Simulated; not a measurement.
# S, a composed functional: a self-consistent calculation at fixed positions

Program: an electronic-structure code (development build), plane waves with its own PAW datasets. The system is an isolated atom, molecule or cluster in a periodic box.

## Input

Lengths are in Å, energies in eV and positions fractional. Keys for the starting density, mixing and convergence are left out.

```yaml
crystal:
  lattice:
    - [9.048701, 0.0, 0.0]
    - [0.0, 10.54264, 0.0]
    - [0.0, 0.0, 11.450685]
  atoms:
    - { symbol: S, position: [0.534823, 0.848746, 0.995523] }
kpoints:
  mp_grid: { grid: [1, 1, 1], shift: [0.0, 0.0, 0.0] }
magnetization:
  spin_polarized: false
scf:
  occupations: { method: cold, width: 0.0303 }
  lower_state_search: "off"
hamiltonian:
  pseudopotentials: { kind: paw }
  xc: { exchange: r2scan, correlation: pbe }
basis:
  ecutwfc: 500
```

## Result

- Free energy: -901.1564 eV per cell, -901.1564 eV per atom (its zero depends on the PAW datasets)
- Energy extrapolated to zero smearing: -901.1489 eV per cell
- Valence electrons: 6
- k-points at the start of the run: 1
- Spin: not polarised

Electrons near each atom are the smooth valence density's integral over a sphere (radii in Å: S 1.32). The spheres may overlap, only waves up to 11 Å⁻¹ are summed, and the values aren't ionic charges.

| Atom | Electrons |
|---|---|
| S 1 | 4.71 |

Long-wave Fourier components of the smooth valence density, as its integral over the cell times exp(-iG·r), in electrons:

| h k l | d, Å | Re | Im |
|---|---|---|---|
| 0 0 1 | 11.451 | 5.63 | 0.16 |
| 0 1 0 | 10.543 | 3.24 | 4.53 |
| 1 0 0 | 9.049 | -5.30 | 1.18 |
| 0 1 1 | 7.756 | 2.92 | 4.34 |
| 0 1 -1 | 7.756 | 3.16 | 4.17 |
| 1 0 1 | 7.099 | -5.01 | 0.97 |
| 1 0 -1 | 7.099 | -4.95 | 1.25 |
| 1 1 0 | 6.866 | -3.75 | -3.37 |
| 1 -1 0 | 6.866 | -1.97 | 4.64 |
| 1 1 1 | 5.889 | -3.44 | -3.27 |
| 1 1 -1 | 5.889 | -3.62 | -3.07 |
| 1 -1 1 | 5.889 | -1.98 | 4.31 |
| 1 -1 -1 | 5.889 | -1.73 | 4.42 |
| 0 0 2 | 5.725 | 4.67 | 0.26 |

This state isn't known to be the ground state.
